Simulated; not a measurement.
# SnCoS4Ni2, r2SCAN: a self-consistent calculation at fixed positions

Program: an electronic-structure code (development build), plane waves with its own PAW datasets. The cell is a known structure type with other elements put in, then strained and with its atoms displaced. It was generated, and needn't be a real material.

## Input

Lengths are in Å, energies in eV and positions fractional. Keys for the starting density, mixing and convergence are left out.

```yaml
crystal:
  lattice:
    - [-0.020928, 5.395017, 0.11152]
    - [5.432326, -0.020928, -0.043801]
    - [2.749491, 2.575547, -5.249658]
  atoms:
    - { symbol: Sn, position: [0.476744, 0.464101, 0.054141] }
    - { symbol: Co, position: [0.997584, 0.986512, 0.985804] }
    - { symbol: S, position: [0.385691, 0.320468, 0.803211] }
    - { symbol: S, position: [0.638665, 0.132637, 0.26983] }
    - { symbol: S, position: [0.937282, 0.896795, 0.753846] }
    - { symbol: S, position: [0.117678, 0.549993, 0.323692] }
    - { symbol: Ni, position: [0.770953, 0.240416, 0.503001] }
    - { symbol: Ni, position: [0.281502, 0.73811, 0.517033] }
kpoints:
  mp_grid: { grid: [4, 4, 4], shift: [0.0, 0.5, 0.0] }
magnetization:
  spin_polarized: true
scf:
  occupations: { method: fermi_dirac, width: 0.076 }
hamiltonian:
  pseudopotentials: { kind: paw }
  xc: r2scan
basis:
  ecutwfc: 500
```

## Result

- Free energy: -26484.5297 eV per cell, -3310.5662 eV per atom (its zero depends on the PAW datasets)
- Energy extrapolated to zero smearing: -26484.5056 eV per cell
- Valence electrons: 91
- k-points at the start of the run: 32
- Spin: collinear
- Total spin moment of the cell: about 5.0 μB

Electrons near each atom are the smooth valence density's integral over a sphere (radii in Å: Sn 1.40, Co 1.39, S 1.32, Ni 1.38). The spheres may overlap, only waves up to 11 Å⁻¹ are summed, and the values aren't ionic charges. The spin moments are the program's own, from other spheres that don't overlap.

| Atom | Electrons | Spin moment, μB |
|---|---|---|
| Sn 1 | 12.66 | 0.00 |
| Co 2 | 16.82 | 1.90 |
| S 3 | 5.54 | 0.09 |
| S 4 | 5.71 | 0.07 |
| S 5 | 5.79 | 0.11 |
| S 6 | 5.67 | 0.10 |
| Ni 7 | 17.90 | 0.97 |
| Ni 8 | 17.44 | 1.15 |

Long-wave Fourier components of the smooth valence density, as its integral over the cell times exp(-iG·r), in electrons:

| h k l | d, Å | Re | Im |
|---|---|---|---|
| 0 0 1 | 5.280 | -7.61 | -0.06 |
| 1 0 0 | 4.885 | 4.28 | -1.98 |
| 0 1 1 | 4.862 | 2.71 | 4.96 |
| 0 1 0 | 4.799 | 4.38 | -4.40 |
| 1 0 1 | 4.723 | 6.15 | 3.89 |
| 1 -1 0 | 3.840 | -5.76 | 4.40 |
| 1 1 1 | 3.813 | -5.81 | 9.07 |
| 1 -1 -1 | 3.168 | 47.7 | -16.1 |
| 1 1 0 | 3.118 | 47.6 | 12.0 |
| 1 1 2 | 3.065 | 41.9 | -14.9 |
| 1 -1 1 | 3.047 | 51.2 | -2.02 |
| 1 0 -1 | 3.005 | 2.75 | -5.29 |
| 0 1 2 | 2.976 | 6.87 | 6.28 |
| 0 1 -1 | 2.932 | 8.22 | -6.41 |

This state isn't known to be the ground state.
